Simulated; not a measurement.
# Fe2Yb4S8, PBE: a self-consistent calculation at fixed positions

Program: an electronic-structure code (development build), plane waves with its own PAW datasets. The cell is disordered. It was generated, and needn't be a real material.

## Input

Lengths are in Å, energies in eV and positions fractional. Keys for the starting density, mixing and convergence are left out.

```yaml
crystal:
  lattice:
    - [6.029756, -0.110092, -0.878414]
    - [-0.091546, 7.444887, 0.736169]
    - [-0.511199, -1.150858, 7.154687]
  atoms:
    - { symbol: Fe, position: [0.226784, 0.805688, 0.90727] }
    - { symbol: Fe, position: [0.762188, 0.028732, 0.954501] }
    - { symbol: Yb, position: [0.393038, 0.786367, 0.528164] }
    - { symbol: Yb, position: [0.527752, 0.388868, 0.883037] }
    - { symbol: Yb, position: [0.13907, 0.276291, 0.464901] }
    - { symbol: Yb, position: [0.821433, 0.641834, 0.291366] }
    - { symbol: S, position: [0.337356, 0.511062, 0.209282] }
    - { symbol: S, position: [0.793797, 0.709637, 0.814602] }
    - { symbol: S, position: [0.523223, 0.948224, 0.200809] }
    - { symbol: S, position: [0.053336, 0.481944, 0.796061] }
    - { symbol: S, position: [0.12295, 0.134384, 0.835062] }
    - { symbol: S, position: [0.99449, 0.330882, 0.066349] }
    - { symbol: S, position: [0.597354, 0.271203, 0.285563] }
    - { symbol: S, position: [0.117651, 0.955236, 0.204655] }
kpoints:
  mp_grid: { grid: [3, 3, 3], shift: [0.0, 0.5, 0.5] }
magnetization:
  spin_polarized: false
scf:
  occupations: { method: fermi_dirac }
  lower_state_search: "off"
hamiltonian:
  pseudopotentials: { kind: paw }
  xc: pbe
basis:
  ecutwfc: 420
```

## Result

- Free energy: -71359.9175 eV per cell, -5097.1370 eV per atom (its zero depends on the PAW datasets)
- Energy extrapolated to zero smearing: -71359.5242 eV per cell
- Valence electrons: 176
- k-points at the start of the run: 14
- Spin: not polarised

Electrons near each atom are the smooth valence density's integral over a sphere (radii in Å: Fe 1.40, Yb 1.40, S 1.32). The spheres may overlap, only waves up to 11 Å⁻¹ are summed, and the values aren't ionic charges.

| Atom | Electrons |
|---|---|
| Fe 1 | 15.18 |
| Fe 2 | 15.20 |
| Yb 3 | 21.95 |
| Yb 4 | 21.98 |
| Yb 5 | 21.97 |
| Yb 6 | 21.95 |
| S 7 | 5.29 |
| S 8 | 5.24 |
| S 9 | 5.22 |
| S 10 | 5.28 |
| S 11 | 5.22 |
| S 12 | 5.35 |
| S 13 | 5.18 |
| S 14 | 5.26 |

Long-wave Fourier components of the smooth valence density, as its integral over the cell times exp(-iG·r), in electrons:

| h k l | d, Å | Re | Im |
|---|---|---|---|
| 0 1 0 | 7.456 | -11.0 | 8.38 |
| 0 0 1 | 7.087 | 8.56 | -2.94 |
| 1 0 0 | 5.950 | -4.94 | -10.7 |
| 0 1 -1 | 5.328 | 1.04 | -12.0 |
| 1 0 -1 | 5.123 | -19.0 | 38.5 |
| 0 1 1 | 4.964 | 12.9 | -2.01 |
| 1 -1 0 | 4.788 | 5.63 | 3.40 |
| 1 1 0 | 4.524 | 0.81 | -15.1 |
| 1 1 -1 | 4.224 | 42.0 | 8.46 |
| 1 -1 -1 | 4.220 | 5.88 | -14.4 |
| 1 0 1 | 4.145 | 9.33 | 10.5 |
| 1 -1 1 | 3.756 | -6.60 | -26.9 |
| 0 2 0 | 3.728 | -28.4 | 20.9 |
| 0 0 2 | 3.543 | 18.4 | 47.0 |

This state isn't known to be the ground state.
